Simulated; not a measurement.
# Tm2Pt4, PBE: a self-consistent calculation at fixed positions

Program: an electronic-structure code (development build), plane waves with its own PAW datasets. The cell is strained, with displaced atoms. It was generated, and needn't be a real material.

## Input

Lengths are in Å, energies in eV and positions fractional. Keys for the starting density, mixing and convergence are left out.

```yaml
crystal:
  lattice:
    - [-0.159585, 3.889712, 3.881714]
    - [3.668057, 0.097563, 3.624566]
    - [3.688428, 3.652936, 0.077191]
  atoms:
    - { symbol: Tm, position: [0.972538, 0.038923, 0.01588] }
    - { symbol: Tm, position: [0.246189, 0.276492, 0.194108] }
    - { symbol: Pt, position: [0.599038, 0.665765, 0.569436] }
    - { symbol: Pt, position: [0.162837, 0.588695, 0.631716] }
    - { symbol: Pt, position: [0.559161, 0.69522, 0.093921] }
    - { symbol: Pt, position: [0.632562, 0.087399, 0.587982] }
kpoints:
  mp_grid: { grid: [4, 4, 4], shift: [0.5, 0.0, 0.0] }
magnetization:
  spin_polarized: false
scf:
  occupations: { method: fermi_dirac }
  lower_state_search: "off"
hamiltonian:
  pseudopotentials: { kind: paw }
  xc: pbe
basis:
  ecutwfc: 420
```

## Result

- Free energy: -75917.4730 eV per cell, -12652.9122 eV per atom (its zero depends on the PAW datasets)
- Energy extrapolated to zero smearing: -75917.0757 eV per cell
- Valence electrons: 118
- k-points at the start of the run: 32
- Spin: not polarised

Electrons near each atom are the smooth valence density's integral over a sphere (radii in Å: Tm 1.40, Pt 1.40). The spheres may overlap, only waves up to 11 Å⁻¹ are summed, and the values aren't ionic charges.

| Atom | Electrons |
|---|---|
| Tm 1 | 21.09 |
| Tm 2 | 21.11 |
| Pt 3 | 17.48 |
| Pt 4 | 17.34 |
| Pt 5 | 17.49 |
| Pt 6 | 17.58 |

Long-wave Fourier components of the smooth valence density, as its integral over the cell times exp(-iG·r), in electrons:

| h k l | d, Å | Re | Im |
|---|---|---|---|
| 1 0 0 | 4.560 | -7.91 | -3.87 |
| 1 1 1 | 4.311 | -1.84 | -6.65 |
| 0 0 1 | 4.190 | 2.72 | -3.71 |
| 0 1 0 | 4.159 | 3.33 | 2.16 |
| 0 1 1 | 3.753 | 0.14 | -10.8 |
| 1 0 1 | 3.710 | 6.06 | -6.13 |
| 1 1 0 | 3.700 | -3.72 | 1.05 |
| 2 1 1 | 2.744 | 28.3 | 11.3 |
| 1 0 -1 | 2.697 | 28.0 | -5.58 |
| 1 -1 0 | 2.684 | 25.1 | 27.1 |
| 1 1 2 | 2.595 | 26.2 | -0.12 |
| 1 2 1 | 2.577 | 28.7 | -11.7 |
| 0 1 -1 | 2.511 | 25.8 | -6.30 |
| 1 -1 -1 | 2.329 | 24.8 | 26.6 |

This state isn't known to be the ground state.
